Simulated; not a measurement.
# Lu3Si3Mn3, r2SCAN: a self-consistent calculation at fixed positions

Program: an electronic-structure code (development build), plane waves with its own PAW datasets. The cell is a known structure type with other elements put in, then strained and with its atoms displaced. It was generated, and needn't be a real material.

## Input

Lengths are in Å, energies in eV and positions fractional. Keys for the starting density, mixing and convergence are left out.

```yaml
crystal:
  lattice:
    - [3.383017, 5.8427, -0.040678]
    - [-3.361643, 5.830359, 0.021843]
    - [-0.038154, -0.006636, 4.111062]
  atoms:
    - { symbol: Lu, position: [0.556584, 0.384035, 0.499233] }
    - { symbol: Lu, position: [0.448078, 0.000479, 0.528828] }
    - { symbol: Lu, position: [0.000795, 0.55612, 0.463459] }
    - { symbol: Si, position: [0.005779, 0.992808, 0.492205] }
    - { symbol: Si, position: [0.332521, 0.31424, 0.995877] }
    - { symbol: Si, position: [0.676222, 0.656369, 0.043865] }
    - { symbol: Mn, position: [0.242354, 0.79103, 0.986525] }
    - { symbol: Mn, position: [0.76114, 0.971944, 0.012584] }
    - { symbol: Mn, position: [0.996787, 0.265451, 0.025891] }
kpoints:
  mp_grid: { grid: [3, 3, 5], shift: [0.0, 0.5, 0.0] }
magnetization:
  spin_polarized: false
scf:
  occupations: { method: gaussian, width: 0.1664 }
  lower_state_search: "off"
hamiltonian:
  pseudopotentials: { kind: paw }
  xc: r2scan
basis:
  ecutwfc: 500
```

## Result

- Free energy: -57860.1294 eV per cell, -6428.9033 eV per atom (its zero depends on the PAW datasets)
- Energy extrapolated to zero smearing: -57860.0363 eV per cell
- Valence electrons: 132
- k-points at the start of the run: 23
- Spin: not polarised

Electrons near each atom are the smooth valence density's integral over a sphere (radii in Å: Lu 1.40, Si 1.40, Mn 1.40). The spheres may overlap, only waves up to 11 Å⁻¹ are summed, and the values aren't ionic charges.

| Atom | Electrons |
|---|---|
| Lu 1 | 22.95 |
| Lu 2 | 23.02 |
| Lu 3 | 23.04 |
| Si 4 | 3.35 |
| Si 5 | 3.63 |
| Si 6 | 3.59 |
| Mn 7 | 14.34 |
| Mn 8 | 14.48 |
| Mn 9 | 14.53 |

Long-wave Fourier components of the smooth valence density, as the integral over the cell of the density times exp(-iG·r), in electrons:

| h k l | d, Å | Re | Im |
|---|---|---|---|
| 1 0 0 | 5.848 | -4.42 | 0.72 |
| 1 1 0 | 5.837 | -10.8 | 5.80 |
| 0 1 0 | 5.830 | 0.34 | -5.37 |
| 0 0 1 | 4.111 | -20.7 | -3.65 |
| 1 0 -1 | 3.391 | 22.5 | 8.82 |
| 0 1 1 | 3.383 | 21.4 | 14.6 |
| 2 1 0 | 3.376 | -30.1 | -5.29 |
| 1 -1 0 | 3.372 | -30.9 | -10.3 |
| 1 1 -1 | 3.366 | 21.1 | -11.5 |
| 1 2 0 | 3.365 | -16.4 | -10.9 |
| 1 1 1 | 3.356 | 23.8 | -7.51 |
| 0 1 -1 | 3.337 | 23.0 | 0.56 |
| 1 0 1 | 3.335 | 29.2 | -9.19 |
| 2 0 0 | 2.924 | 32.9 | -0.10 |

This state isn't known to be the ground state. Spin polarisation was switched off, and a magnetic state may lie much lower.
